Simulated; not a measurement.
# Er2Ni4Sn3Ge, r2SCAN: a self-consistent calculation at fixed positions

Program: an electronic-structure code (development build), plane waves with its own PAW datasets. The cell is a crystal's, with a point defect. It was generated, and needn't be a real material.

## Input

Lengths are in Å, energies in eV and positions fractional. Keys for the starting density, mixing and convergence are left out.

```yaml
crystal:
  lattice:
    - [-2.156997, 2.128814, 5.028397]
    - [4.351023, 0.035887, 0.000497]
    - [2.228771, 6.460975, -5.029597]
  atoms:
    - { symbol: Er, position: [0.004364, 0.980885, 0.992181] }
    - { symbol: Er, position: [0.473699, 0.014733, 0.470604] }
    - { symbol: Ni, position: [0.14703, 0.259272, 0.612131] }
    - { symbol: Ni, position: [0.61503, 0.213283, 0.123131] }
    - { symbol: Ni, position: [0.350376, 0.782355, 0.857012] }
    - { symbol: Ni, position: [0.894087, 0.707227, 0.402191] }
    - { symbol: Sn, position: [0.05121, 0.419182, 0.317296] }
    - { symbol: Ge, position: [0.593768, 0.370047, 0.824133] }
    - { symbol: Sn, position: [0.430878, 0.612488, 0.191458] }
    - { symbol: Sn, position: [0.954172, 0.635883, 0.707909] }
kpoints:
  mp_grid: { grid: [4, 5, 3], shift: [0.0, 0.0, 0.5] }
magnetization:
  spin_polarized: false
scf:
  occupations: { method: methfessel_paxton, width: 0.227 }
hamiltonian:
  pseudopotentials: { kind: paw }
  xc: r2scan
basis:
  ecutwfc: 500
```

## Result

- Free energy: -69994.7104 eV per cell, -6999.4710 eV per atom (its zero depends on the PAW datasets)
- Energy extrapolated to zero smearing: -69994.6487 eV per cell
- Valence electrons: 172
- k-points at the start of the run: 31
- Spin: not polarised

Electrons near each atom are the smooth valence density's integral over a sphere (radii in Å: Er 1.40, Ni 1.38, Sn 1.40, Ge 1.40). The spheres may overlap, only waves up to 11 Å⁻¹ are summed, and the values aren't ionic charges.

| Atom | Electrons |
|---|---|
| Er 1 | 19.93 |
| Er 2 | 19.93 |
| Ni 3 | 17.71 |
| Ni 4 | 17.74 |
| Ni 5 | 17.78 |
| Ni 6 | 17.93 |
| Sn 7 | 12.82 |
| Ge 8 | 13.16 |
| Sn 9 | 12.63 |
| Sn 10 | 12.78 |

Long-wave Fourier components of the smooth valence density, as its integral over the cell times exp(-iG·r), in electrons:

| h k l | d, Å | Re | Im |
|---|---|---|---|
| 0 0 1 | 7.900 | -1.91 | 0.41 |
| 1 0 0 | 5.285 | 2.40 | -7.39 |
| 1 0 -1 | 5.029 | -26.2 | 0.07 |
| 0 1 0 | 3.993 | 4.60 | 1.13 |
| 1 -1 -1 | 3.993 | 0.14 | -4.64 |
| 0 0 2 | 3.950 | 7.71 | 11.4 |
| 1 0 1 | 3.949 | 3.23 | 9.93 |
| 0 1 1 | 3.836 | 5.21 | 1.84 |
| 1 -1 0 | 3.786 | -13.1 | -16.9 |
| 1 0 -2 | 3.644 | 7.83 | -1.18 |
| 1 -1 -2 | 3.376 | -2.79 | 6.57 |
| 0 1 -1 | 3.343 | 9.50 | -0.65 |
| 0 1 2 | 3.082 | 7.66 | -3.35 |
| 1 -1 1 | 3.031 | 10.0 | 5.87 |

This state isn't known to be the ground state.
